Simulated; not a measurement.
# AgO2Fe, HSE06: a self-consistent calculation at fixed positions

Program: an electronic-structure code (development build), plane waves with its own PAW datasets. The cell matches entry 4331398 of the Crystallography Open Database, at 0.995 times its volume per atom.

## Input

Lengths are in Å, energies in eV and positions fractional. Keys for the starting density, mixing and convergence are left out.

```yaml
crystal:
  lattice:
    - [1.51687424, 0.87576516, 6.18575836]
    - [-1.51687424, 0.87576516, 6.18575836]
    - [0.0, -1.75154029, 6.18575836]
  atoms:
    - { symbol: Ag, position: [0.0, 0.0, 0.0] }
    - { symbol: O, position: [0.1112, 0.1112, 0.1112] }
    - { symbol: O, position: [0.8888, 0.8888, 0.8888] }
    - { symbol: Fe, position: [0.5, 0.5, 0.5], spin: 4.0 }
kpoints:
  mp_grid: { grid: [7, 7, 7], shift: [0, 0, 0] }
magnetization:
  spin_polarized: true
scf:
  occupations: { method: fermi_dirac }
hamiltonian:
  pseudopotentials: { kind: paw }
  xc: hse06
basis:
  ecutwfc: 420
```

## Result

- Free energy: -13206.7219 eV per cell, -3301.6805 eV per atom (its zero depends on the PAW datasets)
- Energy extrapolated to zero smearing: -13206.7219 eV per cell
- Valence electrons: 47
- k-points at the start of the run: 44
- Spin: collinear
- Total spin moment of the cell: about 5.0 μB

Electrons near each atom are the smooth valence density's integral over a sphere (radii in Å: Ag 1.40, O 0.95, Fe 1.40). The spheres may overlap, only waves up to 11 Å⁻¹ are summed, and the values aren't ionic charges. The spin moments are the program's own, from other spheres that don't overlap.

| Atom | Electrons | Spin moment, μB |
|---|---|---|
| Ag 1 | 18.18 | 0.02 |
| O 2 | 5.76 | 0.29 |
| O 3 | 5.76 | 0.29 |
| Fe 4 | 15.70 | 4.06 |

Long-wave Fourier components of the smooth valence density, as its integral over the cell times exp(-iG·r), in electrons:

| h k l | d, Å | Re | Im |
|---|---|---|---|
| 1 1 1 | 6.186 | -3.00 | 0.00 |
| 2 2 2 | 3.093 | 19.7 | 0.00 |
| 0 1 0 | 2.601 | 7.25 | 0.00 |
| 1 0 0 | 2.601 | 7.25 | 0.00 |
| 0 0 1 | 2.601 | 7.25 | 0.00 |
| 0 1 1 | 2.528 | 22.3 | 0.00 |
| 1 1 0 | 2.528 | 22.3 | 0.00 |
| 1 0 1 | 2.528 | 22.3 | 0.00 |
| 1 2 1 | 2.286 | 12.5 | 0.00 |
| 2 1 1 | 2.286 | 12.5 | 0.00 |
| 1 1 2 | 2.286 | 12.5 | 0.00 |
| 1 2 2 | 2.144 | -5.89 | 0.00 |
| 2 2 1 | 2.144 | -5.89 | 0.00 |
| 2 1 2 | 2.144 | -5.89 | 0.00 |

This state isn't known to be the ground state. A hybrid can settle in a wrong state on a partly filled d or f shell, so these values are doubtful.
